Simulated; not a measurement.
# Ba2Hg2F2, r2SCAN: a self-consistent calculation at fixed positions

Program: an electronic-structure code (development build), plane waves with its own PAW datasets. The cell is a known structure type with other elements put in, at an estimated volume. It was generated, and needn't be a real material.

## Input

Lengths are in Å, energies in eV and positions fractional. Keys for the starting density, mixing and convergence are left out.

```yaml
crystal:
  lattice:
    - [3.091925, 3.148885, 0.0]
    - [3.091925, -3.148885, 0.0]
    - [1.788841, 0.0, -7.275718]
  atoms:
    - { symbol: Ba, position: [0.30035, 0.30035, 0.78892] }
    - { symbol: Ba, position: [0.69965, 0.69965, 0.21108] }
    - { symbol: Hg, position: [0.86221, 0.86221, 0.61727] }
    - { symbol: Hg, position: [0.13779, 0.13779, 0.38273] }
    - { symbol: F, position: [0.2581, 0.7419, 0.0] }
    - { symbol: F, position: [0.7419, 0.2581, 0.0] }
kpoints:
  mp_grid: { grid: [4, 4, 3], shift: [0.0, 0.0, 0.5] }
magnetization:
  spin_polarized: false
scf:
  occupations: { method: cold, width: 0.035 }
  lower_state_search: "off"
hamiltonian:
  pseudopotentials: { kind: paw }
  xc: r2scan
basis:
  ecutwfc: 500
```

## Result

- Free energy: -41208.3095 eV per cell, -6868.0516 eV per atom (its zero depends on the PAW datasets)
- Energy extrapolated to zero smearing: -41208.3092 eV per cell
- Valence electrons: 74
- k-points at the start of the run: 17
- Spin: not polarised

Electrons near each atom are the smooth valence density's integral over a sphere (radii in Å: Ba 1.40, Hg 1.40, F 0.96). The spheres may overlap, only waves up to 11 Å⁻¹ are summed, and the values aren't ionic charges.

| Atom | Electrons |
|---|---|
| Ba 1 | 7.37 |
| Ba 2 | 7.37 |
| Hg 3 | 19.17 |
| Hg 4 | 19.17 |
| F 5 | 6.72 |
| F 6 | 6.72 |

Long-wave Fourier components of the smooth valence density, as its integral over the cell times exp(-iG·r), in electrons:

| h k l | d, Å | Re | Im |
|---|---|---|---|
| 0 0 1 | 7.276 | -9.71 | 0.00 |
| 0 1 0 | 4.346 | 16.3 | 0.00 |
| 1 0 0 | 4.346 | 16.3 | 0.00 |
| 0 1 1 | 4.052 | -22.0 | 0.00 |
| 1 0 1 | 4.052 | -22.0 | 0.00 |
| 0 0 2 | 3.638 | 6.69 | 0.00 |
| 0 1 -1 | 3.476 | -8.35 | 0.00 |
| 1 0 -1 | 3.476 | -8.35 | 0.00 |
| 1 -1 0 | 3.149 | 21.9 | 0.00 |
| 0 1 2 | 3.062 | 25.4 | 0.00 |
| 1 0 2 | 3.062 | 25.4 | 0.00 |
| 1 1 1 | 3.043 | -8.02 | 0.00 |
| 1 1 0 | 3.002 | 1.51 | 0.00 |
| 1 -1 1 | 2.890 | -27.0 | 0.00 |

This state isn't known to be the ground state.
